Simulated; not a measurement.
# K4Zr2, PBE: a self-consistent calculation at fixed positions

Program: an electronic-structure code (development build), plane waves with its own PAW datasets. The cell is strained, with displaced atoms. It was generated, and needn't be a real material.

## Input

Lengths are in Å, energies in eV and positions fractional. Keys for the starting density, mixing and convergence are left out.

```yaml
crystal:
  lattice:
    - [3.359719, 5.632135, -0.074979]
    - [3.351789, -5.627552, 0.108391]
    - [-0.035234, 0.111757, -7.025079]
  atoms:
    - { symbol: K, position: [0.680207, 0.332625, 0.784761] }
    - { symbol: K, position: [0.362587, 0.678149, 0.311022] }
    - { symbol: Zr, position: [0.339512, 0.672635, 0.763154] }
    - { symbol: Zr, position: [0.632844, 0.354256, 0.231045] }
    - { symbol: K, position: [0.933582, 0.931282, 0.020446] }
    - { symbol: K, position: [0.011185, 0.07081, 0.472253] }
kpoints:
  mp_grid: { grid: [3, 3, 3], shift: [0.5, 0.5, 0.5] }
magnetization:
  spin_polarized: false
scf:
  occupations: { method: fermi_dirac }
  lower_state_search: "off"
hamiltonian:
  pseudopotentials: { kind: paw }
  xc: pbe
basis:
  ecutwfc: 420
```

## Result

- Free energy: -14509.8568 eV per cell, -2418.3095 eV per atom (its zero depends on the PAW datasets)
- Energy extrapolated to zero smearing: -14509.6182 eV per cell
- Valence electrons: 60
- k-points at the start of the run: 14
- Spin: not polarised

Electrons near each atom are the smooth valence density's integral over a sphere (radii in Å: K 1.40, Zr 1.40). The spheres may overlap, only waves up to 11 Å⁻¹ are summed, and the values aren't ionic charges.

| Atom | Electrons |
|---|---|
| K 1 | 7.88 |
| K 2 | 7.89 |
| Zr 3 | 9.77 |
| Zr 4 | 9.79 |
| K 5 | 7.85 |
| K 6 | 7.84 |

Long-wave Fourier components of the smooth valence density, as its integral over the cell times exp(-iG·r), in electrons:

| h k l | d, Å | Re | Im |
|---|---|---|---|
| 0 0 1 | 7.022 | 0.92 | -1.93 |
| 1 0 0 | 5.768 | -5.48 | 2.52 |
| 0 1 0 | 5.760 | -3.94 | 1.02 |
| 1 -1 0 | 5.628 | 0.51 | 2.14 |
| 0 1 -1 | 4.509 | 2.43 | 3.04 |
| 1 0 1 | 4.475 | 2.34 | 6.83 |
| 1 -1 1 | 4.462 | -3.86 | -12.0 |
| 1 0 -1 | 4.440 | -3.37 | 5.92 |
| 0 1 1 | 4.400 | -3.28 | 0.72 |
| 1 -1 -1 | 4.324 | 3.98 | -0.44 |
| 0 0 2 | 3.511 | -11.4 | 6.15 |
| 1 1 0 | 3.356 | 32.2 | -0.39 |
| 2 -1 0 | 3.277 | 32.3 | 4.34 |
| 1 -2 0 | 3.272 | 31.3 | 4.05 |

This state isn't known to be the ground state.
